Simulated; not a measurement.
# S8CuFeCr4, a composed functional: a self-consistent calculation at fixed positions

Program: an electronic-structure code (development build), plane waves with its own PAW datasets. The cell is a slab in vacuum. It was generated, and needn't be a real material.

## Input

Lengths are in Å, energies in eV and positions fractional. Keys for the starting density, mixing and convergence are left out.

```yaml
crystal:
  lattice:
    - [6.997842, 0.0, 0.0]
    - [-3.244354, 6.226613, 0.0]
    - [0.0, 0.0, 13.480154]
  atoms:
    - { symbol: S, position: [0.638676, 0.866601, 0.286128] }
    - { symbol: S, position: [0.141288, 0.809459, 0.285578] }
    - { symbol: S, position: [0.308487, 0.71008, 0.092418] }
    - { symbol: S, position: [0.188302, 0.434027, 0.286384] }
    - { symbol: S, position: [0.295351, 0.152167, 0.070757] }
    - { symbol: S, position: [0.832361, 0.190102, 0.075295] }
    - { symbol: S, position: [0.611282, 0.348875, 0.277389] }
    - { symbol: S, position: [0.78859, 0.634437, 0.067537] }
    - { symbol: Cu, position: [0.982004, 0.024899, 0.340948] }
    - { symbol: Fe, position: [0.001605, 0.04484, 0.024644] }
    - { symbol: Cr, position: [0.999632, 0.536853, 0.189573] }
    - { symbol: Cr, position: [0.460566, 0.510704, 0.19586] }
    - { symbol: Cr, position: [0.32906, 0.661894, 0.395911] }
    - { symbol: Cr, position: [0.480907, 0.041294, 0.170976] }
kpoints:
  mp_grid: { grid: [3, 3, 1], shift: [0.0, 0.5, 0.0] }
magnetization:
  spin_polarized: false
scf:
  occupations: { method: fermi_dirac }
  lower_state_search: "off"
hamiltonian:
  pseudopotentials: { kind: paw }
  xc:
    exchange: { pbe: { weight: 1.0, kappa: 1.033, mu: 0.222 } }
    correlation: pbesol
basis:
  ecutwfc: 420
```

## Result

- Free energy: -31911.9641 eV per cell, -2279.4260 eV per atom (its zero depends on the PAW datasets)
- Energy extrapolated to zero smearing: -31911.5354 eV per cell
- Valence electrons: 139
- k-points at the start of the run: 5
- Spin: not polarised

Electrons near each atom are the smooth valence density's integral over a sphere (radii in Å: S 1.32, Cu 1.40, Fe 1.40, Cr 1.40). The spheres may overlap, only waves up to 11 Å⁻¹ are summed, and the values aren't ionic charges.

| Atom | Electrons |
|---|---|
| S 1 | 5.32 |
| S 2 | 5.43 |
| S 3 | 5.32 |
| S 4 | 5.83 |
| S 5 | 5.63 |
| S 6 | 5.42 |
| S 7 | 5.37 |
| S 8 | 5.11 |
| Cu 9 | 18.30 |
| Fe 10 | 16.12 |
| Cr 11 | 13.64 |
| Cr 12 | 13.57 |
| Cr 13 | 13.33 |
| Cr 14 | 13.40 |

Long-wave Fourier components of the smooth valence density, as its integral over the cell times exp(-iG·r), in electrons:

| h k l | d, Å | Re | Im |
|---|---|---|---|
| 0 0 1 | 13.480 | 26.4 | -97.2 |
| 0 0 2 | 6.740 | -23.2 | -11.5 |
| 0 1 0 | 6.227 | 10.1 | 6.40 |
| 1 0 0 | 6.206 | 12.6 | -15.2 |
| 1 -1 0 | 5.993 | 9.73 | 14.9 |
| 0 1 1 | 5.653 | 13.4 | -10.2 |
| 0 1 -1 | 5.653 | 0.42 | -13.3 |
| 1 0 1 | 5.637 | -5.97 | 5.14 |
| 1 0 -1 | 5.637 | 15.8 | 6.92 |
| 1 -1 1 | 5.476 | 11.3 | -10.2 |
| 1 -1 -1 | 5.476 | -5.35 | -11.0 |
| 0 1 2 | 4.574 | 7.74 | 6.51 |
| 0 1 -2 | 4.574 | 26.2 | -13.3 |
| 1 0 2 | 4.565 | 18.5 | 14.8 |

This state isn't known to be the ground state.
